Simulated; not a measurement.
# Fe4O8Ag4, PBE +U: a self-consistent calculation at fixed positions

Program: an electronic-structure code (development build), plane waves with its own PAW datasets. The cell matches entry 2105341 of the Crystallography Open Database, at 1.015 times its volume per atom.

## Input

Lengths are in Å, energies in eV and positions fractional. Keys for the starting density, mixing and convergence are left out.

```yaml
crystal:
  lattice:
    - [1.52725974, 2.64529027, 0.0]
    - [-1.52725974, 2.64529027, 12.45829848]
    - [3.05451949, 0.0, 12.45829848]
  atoms:
    - { symbol: Fe, position: [0.0, 0.0, 0.0] }
    - { symbol: Fe, position: [0.5, 0.5, 0.5] }
    - { symbol: Fe, position: [0.25, 0.75, 0.75] }
    - { symbol: Fe, position: [0.75, 0.25, 0.25] }
    - { symbol: O, position: [0.45835, 0.20835, 0.87495] }
    - { symbol: O, position: [0.95835, 0.70835, 0.37495] }
    - { symbol: O, position: [0.2083, 0.125, 0.4583] }
    - { symbol: O, position: [0.7083, 0.625, 0.9583] }
    - { symbol: O, position: [0.29165, 0.37505, 0.04165] }
    - { symbol: O, position: [0.79165, 0.87505, 0.54165] }
    - { symbol: O, position: [0.0417, 0.2917, 0.625] }
    - { symbol: O, position: [0.5417, 0.7917, 0.125] }
    - { symbol: Ag, position: [0.375, 0.2917, 0.9583] }
    - { symbol: Ag, position: [0.875, 0.7917, 0.4583] }
    - { symbol: Ag, position: [0.12495, 0.20835, 0.54165] }
    - { symbol: Ag, position: [0.62495, 0.70835, 0.04165] }
kpoints:
  mp_grid: { grid: [6, 4, 4], shift: [0.5, 0.0, 0.0] }
magnetization:
  spin_polarized: true
scf:
  occupations: { method: gaussian, width: 0.0115 }
hamiltonian:
  pseudopotentials: { kind: paw }
  xc: pbe
  hubbard:
    projectors: all-electron-ortho-atomic
    sites: [{ species: Fe, l: d, u_eff: 5.95 }]
basis:
  ecutwfc: 420
```

## Result

- Free energy: -52808.0330 eV per cell, -3300.5021 eV per atom (its zero depends on the PAW datasets)
- Energy extrapolated to zero smearing: -52808.0330 eV per cell
- Valence electrons: 188
- k-points at the start of the run: 48 (the crystal's symmetry wasn't imposed)
- Spin: collinear
- Total spin moment of the cell: about 0.0 μB

Electrons near each atom are the smooth valence density's integral over a sphere (radii in Å: Fe 1.40, O 0.95, Ag 1.40). The spheres may overlap, only waves up to 11 Å⁻¹ are summed, and the values aren't ionic charges. The spin moments are the program's own, from other spheres that don't overlap.

| Atom | Electrons | Spin moment, μB |
|---|---|---|
| Fe 1 | 15.61 | -3.98 |
| Fe 2 | 15.61 | 3.98 |
| Fe 3 | 15.61 | 3.98 |
| Fe 4 | 15.61 | -3.98 |
| O 5 | 5.72 | -0.08 |
| O 6 | 5.72 | 0.08 |
| O 7 | 5.72 | -0.08 |
| O 8 | 5.72 | 0.08 |
| O 9 | 5.72 | -0.08 |
| O 10 | 5.72 | 0.08 |
| O 11 | 5.72 | 0.08 |
| O 12 | 5.72 | -0.08 |
| Ag 13 | 18.12 | 0.00 |
| Ag 14 | 18.12 | 0.00 |
| Ag 15 | 18.12 | 0.00 |
| Ag 16 | 18.12 | 0.00 |

Long-wave Fourier components of the smooth valence density, as its integral over the cell times exp(-iG·r), in electrons:

| h k l | d, Å | Re | Im |
|---|---|---|---|
| 0 2 2 | 6.229 | 11.9 | 0.00 |
| 0 4 4 | 3.115 | 79.1 | 0.00 |
| 0 1 -1 | 2.645 | 2.12 | 0.01 |
| 1 0 1 | 2.645 | 2.12 | -0.01 |
| 1 1 0 | 2.645 | 2.14 | 0.00 |
| 0 0 2 | 2.588 | 52.5 | 0.02 |
| 0 2 0 | 2.588 | -52.5 | 0.02 |
| 1 1 2 | 2.588 | -52.5 | -0.01 |
| 1 -1 0 | 2.588 | 52.5 | 0.02 |
| 1 0 -1 | 2.588 | -52.5 | 0.00 |
| 1 2 1 | 2.588 | 52.5 | 0.00 |
| 0 1 3 | 2.435 | 52.5 | 0.00 |
| 0 3 1 | 2.435 | 52.5 | 0.00 |
| 1 2 3 | 2.435 | 52.5 | 0.01 |

This state isn't known to be the ground state.
